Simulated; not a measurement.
# Pb6Yb10, PBE: a self-consistent calculation at fixed positions

Program: an electronic-structure code (development build), plane waves with its own PAW datasets. The cell matches entry 1522505 of the Crystallography Open Database, at 0.985 times its volume per atom.

## Input

Lengths are in Å, energies in eV and positions fractional. Keys for the starting density, mixing and convergence are left out.

```yaml
crystal:
  lattice:
    - [9.2773385, 0.0, 0.0]
    - [-4.63866925, 8.03441391, 0.0]
    - [0.0, 0.0, 6.89358482]
  symmetry: { detect: false, time_reversal: true }
  atoms:
    - { symbol: Pb, position: [0.605, 0.0, 0.25] }
    - { symbol: Pb, position: [0.605, 0.605, 0.75] }
    - { symbol: Pb, position: [0.0, 0.605, 0.25] }
    - { symbol: Pb, position: [0.395, 0.0, 0.75] }
    - { symbol: Pb, position: [0.395, 0.395, 0.25] }
    - { symbol: Pb, position: [0.0, 0.395, 0.75] }
    - { symbol: Yb, position: [0.3333, 0.6667, 0.0], spin: 1.0 }
    - { symbol: Yb, position: [0.6666, 0.3333, 0.5], spin: 1.0 }
    - { symbol: Yb, position: [0.6667, 0.3333, 0.0], spin: 1.0 }
    - { symbol: Yb, position: [0.3334, 0.6667, 0.5], spin: 1.0 }
    - { symbol: Yb, position: [0.232, 0.0, 0.25], spin: 1.0 }
    - { symbol: Yb, position: [0.232, 0.232, 0.75], spin: 1.0 }
    - { symbol: Yb, position: [0.0, 0.232, 0.25], spin: 1.0 }
    - { symbol: Yb, position: [0.768, 0.0, 0.75], spin: 1.0 }
    - { symbol: Yb, position: [0.768, 0.768, 0.25], spin: 1.0 }
    - { symbol: Yb, position: [0.0, 0.768, 0.75], spin: 1.0 }
kpoints:
  mp_grid: { grid: [3, 3, 3], shift: [0.0, 0.0, 0.5] }
magnetization:
  spin_polarized: true
scf:
  occupations: { method: fermi_dirac }
  lower_state_search: "off"
hamiltonian:
  pseudopotentials: { kind: paw }
  xc: pbe
basis:
  ecutwfc: 420
```

## Result

- Free energy: -209396.2752 eV per cell, -13087.2672 eV per atom (its zero depends on the PAW datasets)
- Energy extrapolated to zero smearing: -209395.6153 eV per cell
- Valence electrons: 324
- k-points at the start of the run: 14
- Spin: collinear, with every site's spin moment under 0.01 μB

Electrons near each atom are the smooth valence density's integral over a sphere (radii in Å: Pb 1.40, Yb 1.40). The spheres may overlap, only waves up to 11 Å⁻¹ are summed, and the values aren't ionic charges.

| Atom | Electrons |
|---|---|
| Pb 1 | 12.16 |
| Pb 2 | 12.16 |
| Pb 3 | 12.16 |
| Pb 4 | 12.16 |
| Pb 5 | 12.16 |
| Pb 6 | 12.16 |
| Yb 7 | 21.98 |
| Yb 8 | 21.98 |
| Yb 9 | 21.98 |
| Yb 10 | 21.98 |
| Yb 11 | 21.94 |
| Yb 12 | 21.94 |
| Yb 13 | 21.94 |
| Yb 14 | 21.94 |
| Yb 15 | 21.94 |
| Yb 16 | 21.94 |

Long-wave Fourier components of the smooth valence density, as its integral over the cell times exp(-iG·r), in electrons:

| h k l | d, Å | Re | Im |
|---|---|---|---|
| 0 1 0 | 8.034 | -4.64 | 0.00 |
| 1 0 0 | 8.034 | -4.67 | 0.00 |
| 1 -1 0 | 8.034 | -4.67 | 0.00 |
| 1 0 1 | 5.232 | 0.02 | 0.00 |
| 1 0 -1 | 5.232 | 0.02 | 0.00 |
| 1 -1 1 | 5.232 | -0.02 | 0.00 |
| 1 -1 -1 | 5.232 | -0.02 | 0.00 |
| 1 1 0 | 4.639 | 21.8 | 0.00 |
| 1 -2 0 | 4.639 | 21.8 | 0.00 |
| 2 -1 0 | 4.639 | 21.8 | 0.00 |
| 0 2 0 | 4.017 | -44.9 | 0.00 |
| 2 0 0 | 4.017 | -44.8 | 0.00 |
| 2 -2 0 | 4.017 | -44.8 | 0.00 |
| 1 1 1 | 3.849 | -24.2 | 0.00 |

This state isn't known to be the ground state.
